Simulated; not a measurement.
# Si6Rh3Lu2, PBE: a self-consistent calculation at fixed positions

Program: an electronic-structure code (development build), plane waves with its own PAW datasets. The cell is a known structure type with other elements put in, then strained and with its atoms displaced. It was generated, and needn't be a real material.

## Input

Lengths are in Å, energies in eV and positions fractional. Keys for the starting density, mixing and convergence are left out.

```yaml
crystal:
  lattice:
    - [4.262322, 4.920549, 0.042111]
    - [4.352891, -5.000669, -0.078728]
    - [0.016504, -0.048182, -3.990211]
  atoms:
    - { symbol: Si, position: [0.370458, 0.062057, 0.500792] }
    - { symbol: Si, position: [0.640059, 0.924072, 0.49945] }
    - { symbol: Si, position: [0.061209, 0.400968, 0.486923] }
    - { symbol: Si, position: [0.92904, 0.622995, 0.507733] }
    - { symbol: Rh, position: [0.004484, 0.989632, 0.481065] }
    - { symbol: Si, position: [0.371334, 0.369255, 0.476527] }
    - { symbol: Si, position: [0.625971, 0.630708, 0.473648] }
    - { symbol: Rh, position: [0.230694, 0.232568, 6.0e-06] }
    - { symbol: Rh, position: [0.805426, 0.76568, 0.034988] }
    - { symbol: Lu, position: [0.282114, 0.71787, 0.021304] }
    - { symbol: Lu, position: [0.718474, 0.298808, 0.975926] }
kpoints:
  mp_grid: { grid: [3, 3, 5], shift: [0.5, 0.5, 0.5] }
magnetization:
  spin_polarized: false
scf:
  occupations: { method: fermi_dirac }
  lower_state_search: "off"
hamiltonian:
  pseudopotentials: { kind: paw }
  xc: pbe
basis:
  ecutwfc: 420
```

## Result

- Free energy: -52487.2566 eV per cell, -4771.5688 eV per atom (its zero depends on the PAW datasets)
- Energy extrapolated to zero smearing: -52487.1976 eV per cell
- Valence electrons: 125
- k-points at the start of the run: 23
- Spin: not polarised

Electrons near each atom are the smooth valence density's integral over a sphere (radii in Å: Si 1.40, Rh 1.40, Lu 1.40). The spheres may overlap, only waves up to 11 Å⁻¹ are summed, and the values aren't ionic charges.

| Atom | Electrons |
|---|---|
| Si 1 | 4.26 |
| Si 2 | 4.35 |
| Si 3 | 4.39 |
| Si 4 | 4.85 |
| Rh 5 | 16.55 |
| Si 6 | 4.63 |
| Si 7 | 4.78 |
| Rh 8 | 16.63 |
| Rh 9 | 16.78 |
| Lu 10 | 22.83 |
| Lu 11 | 22.81 |

Long-wave Fourier components of the smooth valence density, as its integral over the cell times exp(-iG·r), in electrons:

| h k l | d, Å | Re | Im |
|---|---|---|---|
| 0 1 0 | 6.563 | 3.76 | 2.23 |
| 1 0 0 | 6.445 | 10.7 | -0.95 |
| 1 -1 0 | 4.959 | 5.45 | -6.74 |
| 1 1 0 | 4.307 | 20.2 | 1.19 |
| 0 0 1 | 3.989 | 39.8 | -4.77 |
| 0 1 1 | 3.443 | -9.10 | -2.50 |
| 1 0 -1 | 3.407 | -9.42 | 1.28 |
| 1 0 1 | 3.377 | -15.0 | -2.82 |
| 0 1 -1 | 3.376 | -24.3 | 0.75 |
| 0 2 0 | 3.281 | -40.2 | 4.63 |
| 2 0 0 | 3.223 | -39.7 | 4.20 |
| 1 -1 -1 | 3.146 | -22.8 | 1.18 |
| 1 -2 0 | 3.106 | 31.1 | 0.54 |
| 1 -1 1 | 3.072 | -19.2 | -7.17 |

This state isn't known to be the ground state.
